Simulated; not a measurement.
# FLiAl, CAM-B3LYP: a self-consistent calculation at fixed positions

Program: an electronic-structure code (development build), plane waves with its own PAW datasets. The cell is a known structure type with other elements put in, then strained and with its atoms displaced. It was generated, and needn't be a real material.

## Input

Lengths are in Å, energies in eV and positions fractional. Keys for the starting density, mixing and convergence are left out.

```yaml
crystal:
  lattice:
    - [-0.105424, 2.800071, 2.712558]
    - [2.718442, -0.031471, 2.638604]
    - [2.796881, 2.804556, -0.10991]
  atoms:
    - { symbol: F, position: [0.523148, 0.58071, 0.433105] }
    - { symbol: Li, position: [0.779969, 0.722648, 0.769069] }
    - { symbol: Al, position: [0.222195, 0.236783, 0.36167] }
kpoints:
  mp_grid: { grid: [3, 3, 3], shift: [0, 0, 0] }
magnetization:
  spin_polarized: false
scf:
  occupations: { method: fermi_dirac }
hamiltonian:
  pseudopotentials: { kind: paw }
  xc: cam_b3lyp
basis:
  ecutwfc: 420
```

## Result

The hybrid ran on the mesh above. Its free energy and density were then corrected to a 6×6×6 mesh, by adding the change that a BLYP run showed between the two meshes.

- Free energy: -1555.1333 eV per cell, -518.3778 eV per atom (its zero depends on the PAW datasets)
- Valence electrons: 13
- k-points at the start of the run: 14
- Spin: not polarised

Electrons near each atom are the smooth valence density's integral over a sphere (radii in Å: F 0.96, Li 1.40, Al 1.40). The spheres may overlap, only waves up to 11 Å⁻¹ are summed, and the values aren't ionic charges.

| Atom | Electrons |
|---|---|
| F 1 | 6.74 |
| Li 2 | 2.73 |
| Al 3 | 1.88 |

Long-wave Fourier components of the smooth valence density, as its integral over the cell times exp(-iG·r), in electrons:

| h k l | d, Å | Re | Im |
|---|---|---|---|
| 0 0 1 | 3.291 | -5.23 | -0.84 |
| 1 0 0 | 3.283 | -5.07 | 1.98 |
| 0 1 0 | 3.167 | -5.20 | 3.90 |
| 1 1 1 | 3.120 | -5.39 | 0.01 |
| 1 0 1 | 2.818 | 3.16 | 2.16 |
| 0 1 1 | 2.806 | 3.33 | -0.33 |
| 1 1 0 | 2.726 | 2.19 | -3.27 |
| 1 0 -1 | 2.023 | 4.86 | -2.37 |
| 1 -1 0 | 1.998 | 5.14 | 0.93 |
| 1 1 2 | 1.978 | 5.29 | 0.47 |
| 0 1 -1 | 1.972 | 3.70 | -2.82 |
| 2 1 1 | 1.946 | 4.98 | -1.88 |
| 1 2 1 | 1.893 | 4.16 | -2.47 |
| 1 -1 -1 | 1.723 | -3.55 | -1.22 |

This state isn't known to be the ground state.
